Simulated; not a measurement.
# SrO2, r2SCAN: a self-consistent calculation at fixed positions

Program: an electronic-structure code (development build), plane waves with its own PAW datasets. The cell is a known structure type with other elements put in, at an estimated volume. It was generated, and needn't be a real material.

## Input

Lengths are in Å, energies in eV and positions fractional. Keys for the starting density, mixing and convergence are left out.

```yaml
crystal:
  lattice:
    - [0.0, 2.756581, 2.756581]
    - [2.756581, 0.0, 2.756581]
    - [2.756581, 2.756581, 0.0]
  atoms:
    - { symbol: Sr, position: [0.0, 0.0, 0.0] }
    - { symbol: O, position: [0.25, 0.25, 0.25] }
    - { symbol: O, position: [0.75, 0.75, 0.75] }
kpoints:
  mp_grid: { grid: [6, 6, 6], shift: [0.0, 0.0, 0.0] }
magnetization:
  spin_polarized: false
scf:
  occupations: { method: fermi_dirac, width: 0.0259 }
  lower_state_search: "off"
hamiltonian:
  pseudopotentials: { kind: paw }
  xc: r2scan
basis:
  ecutwfc: 500
```

## Result

- Free energy: -4690.1987 eV per cell, -1563.3996 eV per atom (its zero depends on the PAW datasets)
- Energy extrapolated to zero smearing: -4690.1903 eV per cell
- Valence electrons: 22
- k-points at the start of the run: 16
- Spin: not polarised

Electrons near each atom are the smooth valence density's integral over a sphere (radii in Å: Sr 1.40, O 0.95). The spheres may overlap, only waves up to 11 Å⁻¹ are summed, and the values aren't ionic charges.

| Atom | Electrons |
|---|---|
| Sr 1 | 8.34 |
| O 2 | 5.47 |
| O 3 | 5.47 |

Long-wave Fourier components of the smooth valence density, as the integral over the cell of the density times exp(-iG·r), in electrons:

| h k l | d, Å | Re | Im |
|---|---|---|---|
| 0 0 1 | 3.183 | 5.06 | 0.00 |
| 0 1 0 | 3.183 | 5.06 | 0.00 |
| 1 0 0 | 3.183 | 5.06 | 0.00 |
| 1 1 1 | 3.183 | 5.06 | 0.00 |
| 0 1 1 | 2.757 | -4.14 | 0.00 |
| 1 0 1 | 2.757 | -4.14 | 0.00 |
| 1 1 0 | 2.757 | -4.14 | 0.00 |
| 0 1 -1 | 1.949 | 7.88 | 0.00 |
| 1 0 -1 | 1.949 | 7.88 | 0.00 |
| 1 1 2 | 1.949 | 7.88 | 0.00 |
| 1 2 1 | 1.949 | 7.88 | 0.00 |
| 1 -1 0 | 1.949 | 7.88 | 0.00 |
| 2 1 1 | 1.949 | 7.88 | 0.00 |
| 0 1 2 | 1.662 | 1.28 | 0.00 |

This state isn't known to be the ground state.
